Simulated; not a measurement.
# Al2La, a composed functional: a self-consistent calculation at fixed positions

Program: an electronic-structure code (development build), plane waves with its own PAW datasets. The cell is a known structure type with other elements put in, at an estimated volume. It was generated, and needn't be a real material.

## Input

Lengths are in Å, energies in eV and positions fractional. Keys for the starting density, mixing and convergence are left out.

```yaml
crystal:
  lattice:
    - [4.471179, 0.0, 0.0]
    - [-2.23559, 3.872155, 0.0]
    - [0.0, 0.0, 4.240895]
  atoms:
    - { symbol: Al, position: [0.3333, 0.6667, 0.5] }
    - { symbol: Al, position: [0.6666, 0.3333, 0.5] }
    - { symbol: La, position: [0.0, 0.0, 0.0] }
kpoints:
  mp_grid: { grid: [5, 5, 4], shift: [0.0, 0.0, 0.0] }
magnetization:
  spin_polarized: false
scf:
  occupations: { method: methfessel_paxton, width: 0.181 }
  lower_state_search: "off"
hamiltonian:
  pseudopotentials: { kind: paw }
  xc: { exchange: slater, correlation: lda }
basis:
  ecutwfc: 420
```

## Result

- Free energy: -7103.1564 eV per cell, -2367.7188 eV per atom (its zero depends on the PAW datasets)
- Energy extrapolated to zero smearing: -7103.1566 eV per cell
- Valence electrons: 17
- k-points at the start of the run: 27
- Spin: not polarised

Electrons near each atom are the smooth valence density's integral over a sphere (radii in Å: Al 1.40, La 1.40). The spheres may overlap, only waves up to 11 Å⁻¹ are summed, and the values aren't ionic charges.

| Atom | Electrons |
|---|---|
| Al 1 | 2.16 |
| Al 2 | 2.16 |
| La 3 | 8.20 |

Long-wave Fourier components of the smooth valence density, as the integral over the cell of the density times exp(-iG·r), in electrons:

| h k l | d, Å | Re | Im |
|---|---|---|---|
| 0 0 1 | 4.241 | 3.65 | 0.00 |
| 0 1 0 | 3.872 | 4.55 | 0.00 |
| 1 0 0 | 3.872 | 4.55 | 0.00 |
| 1 -1 0 | 3.872 | 4.55 | 0.00 |
| 0 1 1 | 2.860 | 4.02 | 0.00 |
| 0 1 -1 | 2.860 | 4.02 | 0.00 |
| 1 0 1 | 2.860 | 4.02 | 0.00 |
| 1 0 -1 | 2.860 | 4.02 | 0.00 |
| 1 -1 1 | 2.860 | 4.02 | 0.00 |
| 1 -1 -1 | 2.860 | 4.02 | 0.00 |
| 1 1 0 | 2.236 | 1.97 | 0.00 |
| 1 -2 0 | 2.236 | 1.97 | 0.00 |
| 2 -1 0 | 2.236 | 1.97 | 0.00 |
| 0 0 2 | 2.120 | 1.68 | 0.00 |

This state isn't known to be the ground state.
